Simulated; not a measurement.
# Os4Sb4Se4, PBE: a self-consistent calculation at fixed positions

Program: an electronic-structure code (development build), plane waves with its own PAW datasets. The cell is a known structure type with other elements put in, then strained and with its atoms displaced. It was generated, and needn't be a real material.

## Input

Lengths are in Å, energies in eV and positions fractional. Keys for the starting density, mixing and convergence are left out.

```yaml
crystal:
  lattice:
    - [6.135219, -0.001148, 0.000734]
    - [-0.001148, 6.13522, 0.001437]
    - [0.000734, 0.001437, 6.135175]
  atoms:
    - { symbol: Os, position: [0.020957, 0.980365, 0.973334] }
    - { symbol: Os, position: [0.511159, 0.000391, 0.493498] }
    - { symbol: Os, position: [0.48441, 0.500902, 0.99425] }
    - { symbol: Os, position: [0.005509, 0.483585, 0.525937] }
    - { symbol: Sb, position: [0.620988, 0.616645, 0.641563] }
    - { symbol: Sb, position: [0.906939, 0.371494, 0.125448] }
    - { symbol: Sb, position: [0.134115, 0.849819, 0.388915] }
    - { symbol: Sb, position: [0.344777, 0.128005, 0.896365] }
    - { symbol: Se, position: [0.404792, 0.388559, 0.3738] }
    - { symbol: Se, position: [0.106348, 0.583816, 0.87384] }
    - { symbol: Se, position: [0.894264, 0.110764, 0.612386] }
    - { symbol: Se, position: [0.611516, 0.862836, 0.122167] }
kpoints:
  mp_grid: { grid: [3, 3, 3], shift: [0.5, 0.5, 0.5] }
magnetization:
  spin_polarized: false
scf:
  occupations: { method: fermi_dirac }
  lower_state_search: "off"
hamiltonian:
  pseudopotentials: { kind: paw }
  xc: pbe
basis:
  ecutwfc: 420
```

## Result

- Free energy: -93348.2395 eV per cell, -7779.0200 eV per atom (its zero depends on the PAW datasets)
- Energy extrapolated to zero smearing: -93348.0628 eV per cell
- Valence electrons: 188
- k-points at the start of the run: 14
- Spin: not polarised

Electrons near each atom are the smooth valence density's integral over a sphere (radii in Å: Os 1.40, Sb 1.40, Se 1.40). The spheres may overlap, only waves up to 11 Å⁻¹ are summed, and the values aren't ionic charges.

| Atom | Electrons |
|---|---|
| Os 1 | 15.22 |
| Os 2 | 14.97 |
| Os 3 | 15.20 |
| Os 4 | 15.23 |
| Sb 5 | 13.48 |
| Sb 6 | 13.36 |
| Sb 7 | 13.36 |
| Sb 8 | 13.64 |
| Se 9 | 15.27 |
| Se 10 | 15.61 |
| Se 11 | 15.36 |
| Se 12 | 15.19 |

Long-wave Fourier components of the smooth valence density, as its integral over the cell times exp(-iG·r), in electrons:

| h k l | d, Å | Re | Im |
|---|---|---|---|
| 0 1 0 | 6.135 | -5.03 | 0.45 |
| 1 0 0 | 6.135 | 2.45 | -5.85 |
| 0 0 1 | 6.135 | 0.72 | 4.24 |
| 0 1 1 | 4.339 | -1.12 | 0.91 |
| 1 -1 0 | 4.339 | 2.57 | 6.97 |
| 1 0 1 | 4.339 | 0.82 | 5.48 |
| 1 0 -1 | 4.338 | 0.47 | -16.0 |
| 1 1 0 | 4.337 | -2.07 | -0.10 |
| 0 1 -1 | 4.337 | -2.65 | 4.35 |
| 1 -1 -1 | 3.543 | 12.8 | -3.48 |
| 1 1 1 | 3.543 | 3.80 | -2.42 |
| 1 -1 1 | 3.542 | 13.3 | 2.46 |
| 1 1 -1 | 3.541 | 0.21 | -4.28 |
| 0 2 0 | 3.068 | 41.9 | 4.95 |

This state isn't known to be the ground state.
